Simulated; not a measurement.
# In3Ce3Pd3, PBE: a self-consistent calculation at fixed positions

Program: an electronic-structure code (development build), plane waves with its own PAW datasets. The cell is strained, with displaced atoms. It was generated, and needn't be a real material.

## Input

Lengths are in Å, energies in eV and positions fractional. Keys for the starting density, mixing and convergence are left out.

```yaml
crystal:
  lattice:
    - [3.837785, 6.657984, 0.007971]
    - [-3.786357, 6.628292, 0.084849]
    - [-0.040107, 0.027958, 3.974998]
  atoms:
    - { symbol: In, position: [0.245439, 0.739417, 0.548275] }
    - { symbol: In, position: [0.728702, 0.019302, 0.452048] }
    - { symbol: In, position: [0.003683, 0.284056, 0.481751] }
    - { symbol: Ce, position: [0.552978, 0.442851, 0.930463] }
    - { symbol: Ce, position: [0.409148, 0.003385, 0.941549] }
    - { symbol: Ce, position: [0.96942, 0.616345, 0.001702] }
    - { symbol: Pd, position: [0.330608, 0.338798, 0.523277] }
    - { symbol: Pd, position: [0.660752, 0.698095, 0.508787] }
    - { symbol: Pd, position: [0.027934, 0.981342, 0.002565] }
kpoints:
  mp_grid: { grid: [3, 3, 5], shift: [0.0, 0.5, 0.5] }
magnetization:
  spin_polarized: false
scf:
  occupations: { method: fermi_dirac }
  lower_state_search: "off"
hamiltonian:
  pseudopotentials: { kind: paw }
  xc: pbe
basis:
  ecutwfc: 420
```

## Result

- Free energy: -57444.0105 eV per cell, -6382.6678 eV per atom (its zero depends on the PAW datasets)
- Energy extrapolated to zero smearing: -57443.7142 eV per cell
- Valence electrons: 129
- k-points at the start of the run: 23
- Spin: not polarised

Electrons near each atom are the smooth valence density's integral over a sphere (radii in Å: In 1.40, Ce 1.40, Pd 1.40). The spheres may overlap, only waves up to 11 Å⁻¹ are summed, and the values aren't ionic charges.

| Atom | Electrons |
|---|---|
| In 1 | 11.76 |
| In 2 | 11.60 |
| In 3 | 11.57 |
| Ce 4 | 9.42 |
| Ce 5 | 9.42 |
| Ce 6 | 9.40 |
| Pd 7 | 17.44 |
| Pd 8 | 17.45 |
| Pd 9 | 17.36 |

Long-wave Fourier components of the smooth valence density, as its integral over the cell times exp(-iG·r), in electrons:

| h k l | d, Å | Re | Im |
|---|---|---|---|
| 1 1 0 | 6.643 | -0.23 | 2.25 |
| 1 0 0 | 6.635 | 1.96 | -3.91 |
| 0 1 0 | 6.589 | 3.96 | 5.23 |
| 0 0 1 | 3.974 | -21.8 | 6.77 |
| 2 1 0 | 3.842 | 20.9 | -14.2 |
| 1 2 0 | 3.816 | 21.8 | 5.59 |
| 1 -1 0 | 3.811 | 22.6 | 5.26 |
| 0 1 1 | 3.441 | 12.4 | -0.94 |
| 1 1 1 | 3.432 | 18.2 | -0.40 |
| 1 0 -1 | 3.425 | 8.13 | 4.24 |
| 1 0 1 | 3.393 | 20.7 | -7.86 |
| 1 1 -1 | 3.389 | 15.7 | -4.19 |
| 0 1 -1 | 3.367 | 16.1 | 7.06 |
| 2 2 0 | 3.321 | 6.16 | 5.65 |

This state isn't known to be the ground state.
